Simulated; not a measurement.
# Se2O6Pb2, a composed functional: a self-consistent calculation at fixed positions

Program: an electronic-structure code (development build), plane waves with its own PAW datasets. The cell is strained, with displaced atoms. It was generated, and needn't be a real material.

## Input

Lengths are in Å, energies in eV and positions fractional. Keys for the starting density, mixing and convergence are left out.

```yaml
crystal:
  lattice:
    - [5.158074, -0.010563, 4.127263]
    - [0.004748, 5.242888, -0.01982]
    - [-1.680245, -0.01655, 4.041696]
  atoms:
    - { symbol: Se, position: [0.337001, 0.762329, 0.561688] }
    - { symbol: Se, position: [0.654166, 0.263055, 0.420435] }
    - { symbol: O, position: [0.825255, 0.04136, 0.311674] }
    - { symbol: O, position: [0.178624, 0.521156, 0.703445] }
    - { symbol: O, position: [0.186349, 0.952475, 0.680173] }
    - { symbol: O, position: [0.832774, 0.474647, 0.292658] }
    - { symbol: Pb, position: [0.208076, 0.263426, 0.151454] }
    - { symbol: Pb, position: [0.798907, 0.738189, 0.874988] }
    - { symbol: O, position: [0.619002, 0.247988, 0.806246] }
    - { symbol: O, position: [0.374, 0.747567, 0.195268] }
kpoints:
  mp_grid: { grid: [3, 4, 4], shift: [0.0, 0.0, 0.0] }
magnetization:
  spin_polarized: false
scf:
  occupations: { method: fermi_dirac }
  lower_state_search: "off"
hamiltonian:
  pseudopotentials: { kind: paw }
  xc:
    exchange: { pbe: { weight: 1.0, kappa: 1.235, mu: 0.2683 } }
    correlation: { pbe: { weight: 1.0, beta: 0.0412 } }
basis:
  ecutwfc: 420
```

## Result

- Free energy: -38500.4263 eV per cell, -3850.0426 eV per atom (its zero depends on the PAW datasets)
- Energy extrapolated to zero smearing: -38500.4263 eV per cell
- Valence electrons: 96
- k-points at the start of the run: 26
- Spin: not polarised

Electrons near each atom are the smooth valence density's integral over a sphere (radii in Å: Se 1.40, O 0.95, Pb 1.40). The spheres may overlap, only waves up to 11 Å⁻¹ are summed, and the values aren't ionic charges.

| Atom | Electrons |
|---|---|
| Se 1 | 19.26 |
| Se 2 | 17.91 |
| O 3 | 5.92 |
| O 4 | 5.88 |
| O 5 | 6.35 |
| O 6 | 5.93 |
| Pb 7 | 11.78 |
| Pb 8 | 11.80 |
| O 9 | 5.84 |
| O 10 | 5.97 |

Long-wave Fourier components of the smooth valence density, as its integral over the cell times exp(-iG·r), in electrons:

| h k l | d, Å | Re | Im |
|---|---|---|---|
| 1 0 0 | 6.347 | -7.02 | -1.11 |
| 0 1 0 | 5.243 | -2.10 | 0.11 |
| 0 0 1 | 4.205 | -13.7 | -2.41 |
| 1 0 1 | 4.062 | 15.6 | 2.44 |
| 1 -1 0 | 4.045 | -14.5 | -2.28 |
| 1 1 0 | 4.040 | 12.7 | -0.37 |
| 0 1 -1 | 3.292 | 14.9 | -0.61 |
| 0 1 1 | 3.269 | -18.6 | 1.17 |
| 1 -1 1 | 3.223 | 31.4 | 0.42 |
| 1 1 1 | 3.200 | -31.5 | 1.31 |
| 2 0 0 | 3.174 | -33.0 | 0.96 |
| 1 0 -1 | 3.129 | 2.51 | 1.90 |
| 2 0 1 | 2.958 | 11.0 | 1.13 |
| 2 -1 0 | 2.716 | 31.3 | 2.71 |

This state isn't known to be the ground state.
